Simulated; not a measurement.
# Se4Cu2O10, r2SCAN: a self-consistent calculation at fixed positions

Program: an electronic-structure code (development build), plane waves with its own PAW datasets. The cell is disordered. It was generated, and needn't be a real material.

## Input

Lengths are in Å, energies in eV and positions fractional. Keys for the starting density, mixing and convergence are left out.

```yaml
crystal:
  lattice:
    - [6.947276, 1.759275, 0.096149]
    - [0.104564, 5.522602, -0.631373]
    - [-0.377552, -0.108564, 6.453757]
  atoms:
    - { symbol: Se, position: [0.252634, 0.059703, 0.381226] }
    - { symbol: Se, position: [0.821802, 0.10262, 0.825728] }
    - { symbol: Se, position: [0.842022, 0.300808, 0.308489] }
    - { symbol: Se, position: [0.510485, 0.85686, 0.713026] }
    - { symbol: Cu, position: [0.40671, 0.484215, 0.252584] }
    - { symbol: Cu, position: [0.064672, 0.662573, 0.557712] }
    - { symbol: O, position: [0.317221, 0.303092, 0.718458] }
    - { symbol: O, position: [0.887112, 0.783927, 0.207766] }
    - { symbol: O, position: [0.71048, 0.982269, 0.45839] }
    - { symbol: O, position: [0.572174, 0.359021, 0.602831] }
    - { symbol: O, position: [0.067268, 0.455039, 0.901538] }
    - { symbol: O, position: [0.605265, 0.520207, 0.941477] }
    - { symbol: O, position: [0.303346, 0.648886, 0.89262] }
    - { symbol: O, position: [0.537734, 0.93763, 0.138107] }
    - { symbol: O, position: [0.088584, 0.917989, 0.060347] }
    - { symbol: O, position: [0.273762, 0.148509, 0.010534] }
kpoints:
  mp_grid: { grid: [3, 4, 3], shift: [0.5, 0.0, 0.5] }
magnetization:
  spin_polarized: false
scf:
  occupations: { method: fermi_dirac }
  lower_state_search: "off"
hamiltonian:
  pseudopotentials: { kind: paw }
  xc: r2scan
basis:
  ecutwfc: 500
```

## Result

- Free energy: -40810.0852 eV per cell, -2550.6303 eV per atom (its zero depends on the PAW datasets)
- Energy extrapolated to zero smearing: -40809.8766 eV per cell
- Valence electrons: 162
- k-points at the start of the run: 19
- Spin: not polarised

Electrons near each atom are the smooth valence density's integral over a sphere (radii in Å: Se 1.40, Cu 1.40, O 0.95). The spheres may overlap, only waves up to 11 Å⁻¹ are summed, and the values aren't ionic charges.

| Atom | Electrons |
|---|---|
| Se 1 | 14.48 |
| Se 2 | 14.36 |
| Se 3 | 14.42 |
| Se 4 | 14.34 |
| Cu 5 | 17.75 |
| Cu 6 | 17.77 |
| O 7 | 5.21 |
| O 8 | 5.19 |
| O 9 | 5.25 |
| O 10 | 5.26 |
| O 11 | 5.18 |
| O 12 | 5.22 |
| O 13 | 5.20 |
| O 14 | 5.20 |
| O 15 | 5.21 |
| O 16 | 5.20 |

Long-wave Fourier components of the smooth valence density, as its integral over the cell times exp(-iG·r), in electrons:

| h k l | d, Å | Re | Im |
|---|---|---|---|
| 1 0 0 | 6.919 | -6.11 | -10.0 |
| 0 0 1 | 6.409 | -10.1 | -3.87 |
| 0 1 0 | 5.327 | 2.38 | -2.18 |
| 1 1 0 | 4.868 | 12.2 | 11.2 |
| 1 0 -1 | 4.734 | 0.55 | 3.73 |
| 1 0 1 | 4.670 | -11.9 | 2.03 |
| 0 1 -1 | 4.370 | 12.9 | -11.7 |
| 1 1 -1 | 4.127 | 16.4 | 1.38 |
| 0 1 1 | 3.869 | -10.0 | 3.57 |
| 1 -1 0 | 3.778 | -6.92 | 8.35 |
| 1 1 1 | 3.667 | -0.66 | -18.3 |
| 2 0 0 | 3.459 | 3.30 | 13.6 |
| 1 -1 1 | 3.374 | -0.34 | -2.81 |
| 2 1 0 | 3.316 | 2.07 | 29.4 |

This state isn't known to be the ground state.
